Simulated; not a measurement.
# ZnO9Tl, PBE: a self-consistent calculation at fixed positions

Program: an electronic-structure code (development build), plane waves with its own PAW datasets. The cell is a known structure type with other elements put in, then strained and with its atoms displaced. It was generated, and needn't be a real material.

## Input

Lengths are in Å, energies in eV and positions fractional. Keys for the starting density, mixing and convergence are left out.

```yaml
crystal:
  lattice:
    - [3.683857, 2.212777, 3.084938]
    - [-3.633255, 2.052572, 3.136829]
    - [-0.113441, -4.251862, 3.101231]
  atoms:
    - { symbol: Zn, position: [0.075944, 0.087424, 0.083951] }
    - { symbol: O, position: [0.312795, 0.164256, 0.664045] }
    - { symbol: O, position: [0.660109, 0.277859, 0.17628] }
    - { symbol: O, position: [0.188484, 0.664469, 0.269153] }
    - { symbol: O, position: [0.918434, 0.2, 0.702363] }
    - { symbol: O, position: [0.702099, 0.882569, 0.180645] }
    - { symbol: O, position: [0.194472, 0.675015, 0.911069] }
    - { symbol: O, position: [0.068458, 0.139227, 0.576404] }
    - { symbol: O, position: [0.58954, 0.085388, 0.129326] }
    - { symbol: O, position: [0.125154, 0.576085, 0.075067] }
    - { symbol: Tl, position: [0.61228, 0.630464, 0.607886] }
kpoints:
  mp_grid: { grid: [4, 4, 4], shift: [0.0, 0.5, 0.0] }
magnetization:
  spin_polarized: false
scf:
  occupations: { method: fermi_dirac }
  lower_state_search: "off"
hamiltonian:
  pseudopotentials: { kind: paw }
  xc: pbe
basis:
  ecutwfc: 420
```

## Result

- Free energy: -19839.8152 eV per cell, -1803.6196 eV per atom (its zero depends on the PAW datasets)
- Energy extrapolated to zero smearing: -19839.7177 eV per cell
- Valence electrons: 79
- k-points at the start of the run: 32
- Spin: not polarised

Electrons near each atom are the smooth valence density's integral over a sphere (radii in Å: Zn 1.40, O 0.95, Tl 1.40). The spheres may overlap, only waves up to 11 Å⁻¹ are summed, and the values aren't ionic charges.

| Atom | Electrons |
|---|---|
| Zn 1 | 10.91 |
| O 2 | 5.69 |
| O 3 | 6.39 |
| O 4 | 6.18 |
| O 5 | 6.53 |
| O 6 | 6.08 |
| O 7 | 6.68 |
| O 8 | 6.71 |
| O 9 | 6.93 |
| O 10 | 7.27 |
| Tl 11 | 11.11 |

Long-wave Fourier components of the smooth valence density, as its integral over the cell times exp(-iG·r), in electrons:

| h k l | d, Å | Re | Im |
|---|---|---|---|
| 1 0 0 | 5.287 | 7.36 | -3.98 |
| 0 0 1 | 5.257 | 8.73 | -4.93 |
| 0 1 0 | 5.211 | 7.36 | -4.19 |
| 0 1 1 | 3.800 | 8.86 | -4.53 |
| 1 1 0 | 3.770 | 8.16 | -4.65 |
| 1 0 -1 | 3.748 | 4.52 | -5.43 |
| 1 0 1 | 3.708 | 10.7 | -5.05 |
| 1 -1 0 | 3.656 | 3.41 | 8.20 |
| 0 1 -1 | 3.609 | 2.26 | 5.12 |
| 1 1 1 | 3.107 | 19.6 | 12.4 |
| 1 -1 -1 | 3.065 | -12.8 | -10.4 |
| 1 1 -1 | 3.021 | -11.7 | 15.1 |
| 1 -1 1 | 2.942 | -12.5 | 11.6 |
| 2 0 0 | 2.644 | -1.89 | -27.0 |

This state isn't known to be the ground state.
